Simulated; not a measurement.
# EuSi6, PBE: a self-consistent calculation at fixed positions

Program: an electronic-structure code (development build), plane waves with its own PAW datasets. The cell is a known structure type with other elements put in, at an estimated volume. It was generated, and needn't be a real material.

## Input

Lengths are in Å, energies in eV and positions fractional. Keys for the starting density, mixing and convergence are left out.

```yaml
crystal:
  lattice:
    - [5.046092, 0.0, 0.0]
    - [0.0, 5.046092, 0.0]
    - [0.0, 0.0, 5.046092]
  atoms:
    - { symbol: Eu, position: [0.0, 0.0, 0.0] }
    - { symbol: Si, position: [0.2043, 0.5, 0.5] }
    - { symbol: Si, position: [0.5, 0.2043, 0.5] }
    - { symbol: Si, position: [0.7957, 0.5, 0.5] }
    - { symbol: Si, position: [0.5, 0.7957, 0.5] }
    - { symbol: Si, position: [0.5, 0.5, 0.2043] }
    - { symbol: Si, position: [0.5, 0.5, 0.7957] }
kpoints:
  mp_grid: { grid: [4, 4, 4], shift: [0.0, 0.0, 0.0] }
magnetization:
  spin_polarized: false
scf:
  occupations: { method: fermi_dirac }
  lower_state_search: "off"
hamiltonian:
  pseudopotentials: { kind: paw }
  xc: pbe
basis:
  ecutwfc: 420
```

## Result

- Free energy: -12563.3001 eV per cell, -1794.7572 eV per atom (its zero depends on the PAW datasets)
- Energy extrapolated to zero smearing: -12562.8053 eV per cell
- Valence electrons: 41
- k-points at the start of the run: 10
- Spin: not polarised

Electrons near each atom are the smooth valence density's integral over a sphere (radii in Å: Eu 1.40, Si 1.40). The spheres may overlap, only waves up to 11 Å⁻¹ are summed, and the values aren't ionic charges.

| Atom | Electrons |
|---|---|
| Eu 1 | 14.65 |
| Si 2 | 4.71 |
| Si 3 | 4.71 |
| Si 4 | 4.71 |
| Si 5 | 4.71 |
| Si 6 | 4.71 |
| Si 7 | 4.71 |

Long-wave Fourier components of the smooth valence density, as its integral over the cell times exp(-iG·r), in electrons:

| h k l | d, Å | Re | Im |
|---|---|---|---|
| 0 0 1 | 5.046 | 4.38 | 0.00 |
| 0 1 0 | 5.046 | 4.38 | 0.00 |
| 1 0 0 | 5.046 | 4.38 | 0.00 |
| 0 1 1 | 3.568 | 12.5 | 0.00 |
| 0 1 -1 | 3.568 | 12.5 | 0.00 |
| 1 0 1 | 3.568 | 12.5 | 0.00 |
| 1 0 -1 | 3.568 | 12.5 | 0.00 |
| 1 1 0 | 3.568 | 12.5 | 0.00 |
| 1 -1 0 | 3.568 | 12.5 | 0.00 |
| 1 1 1 | 2.913 | 10.9 | 0.00 |
| 1 1 -1 | 2.913 | 10.9 | 0.00 |
| 1 -1 1 | 2.913 | 10.9 | 0.00 |
| 1 -1 -1 | 2.913 | 10.9 | 0.00 |
| 0 0 2 | 2.523 | 9.81 | 0.00 |

This state isn't known to be the ground state.
